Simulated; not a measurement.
# PbRbF6, PBE: a self-consistent calculation at fixed positions

Program: an electronic-structure code (development build), plane waves with its own PAW datasets. The cell is a known structure type with other elements put in, then strained and with its atoms displaced. It was generated, and needn't be a real material.

## Input

Lengths are in Å, energies in eV and positions fractional. Keys for the starting density, mixing and convergence are left out.

```yaml
crystal:
  lattice:
    - [3.849328, 2.21274, 2.649191]
    - [-3.804092, 2.210825, 2.58448]
    - [0.02096, -4.416672, 2.610993]
  atoms:
    - { symbol: Pb, position: [0.989594, 0.96835, 0.01171] }
    - { symbol: Rb, position: [0.460704, 0.500574, 0.52352] }
    - { symbol: F, position: [0.727475, 0.773584, 0.0922] }
    - { symbol: F, position: [0.113376, 0.730199, 0.795135] }
    - { symbol: F, position: [0.775765, 0.087804, 0.719108] }
    - { symbol: F, position: [0.280345, 0.174485, 0.846595] }
    - { symbol: F, position: [0.909774, 0.315146, 0.226156] }
    - { symbol: F, position: [0.220951, 0.879183, 0.299489] }
kpoints:
  mp_grid: { grid: [4, 4, 4], shift: [0.0, 0.5, 0.5] }
magnetization:
  spin_polarized: false
scf:
  occupations: { method: fermi_dirac }
  lower_state_search: "off"
hamiltonian:
  pseudopotentials: { kind: paw }
  xc: pbe
basis:
  ecutwfc: 420
```

## Result

- Free energy: -20018.0671 eV per cell, -2502.2584 eV per atom (its zero depends on the PAW datasets)
- Energy extrapolated to zero smearing: -20017.9380 eV per cell
- Valence electrons: 65
- k-points at the start of the run: 32
- Spin: not polarised

Electrons near each atom are the smooth valence density's integral over a sphere (radii in Å: Pb 1.40, Rb 1.40, F 0.96). The spheres may overlap, only waves up to 11 Å⁻¹ are summed, and the values aren't ionic charges.

| Atom | Electrons |
|---|---|
| Pb 1 | 13.76 |
| Rb 2 | 7.46 |
| F 3 | 6.90 |
| F 4 | 6.85 |
| F 5 | 6.68 |
| F 6 | 6.63 |
| F 7 | 6.63 |
| F 8 | 6.72 |

Long-wave Fourier components of the smooth valence density, as its integral over the cell times exp(-iG·r), in electrons:

| h k l | d, Å | Re | Im |
|---|---|---|---|
| 1 0 0 | 5.102 | 14.7 | -1.62 |
| 0 0 1 | 5.058 | 12.7 | 1.96 |
| 0 1 0 | 5.028 | 14.5 | 4.24 |
| 1 0 -1 | 3.828 | 10.4 | 6.20 |
| 1 -1 0 | 3.826 | 9.49 | -1.99 |
| 0 1 -1 | 3.826 | 9.83 | 0.98 |
| 1 0 1 | 3.396 | 16.6 | 0.87 |
| 1 1 0 | 3.378 | 13.8 | 1.75 |
| 0 1 1 | 3.353 | 15.6 | 6.42 |
| 1 -1 1 | 3.067 | 10.3 | -0.68 |
| 1 1 -1 | 3.055 | 10.1 | 0.64 |
| 1 -1 -1 | 3.036 | 9.03 | -4.88 |
| 1 1 1 | 2.615 | -19.3 | 0.79 |
| 2 0 0 | 2.551 | -6.76 | 2.13 |

This state isn't known to be the ground state.
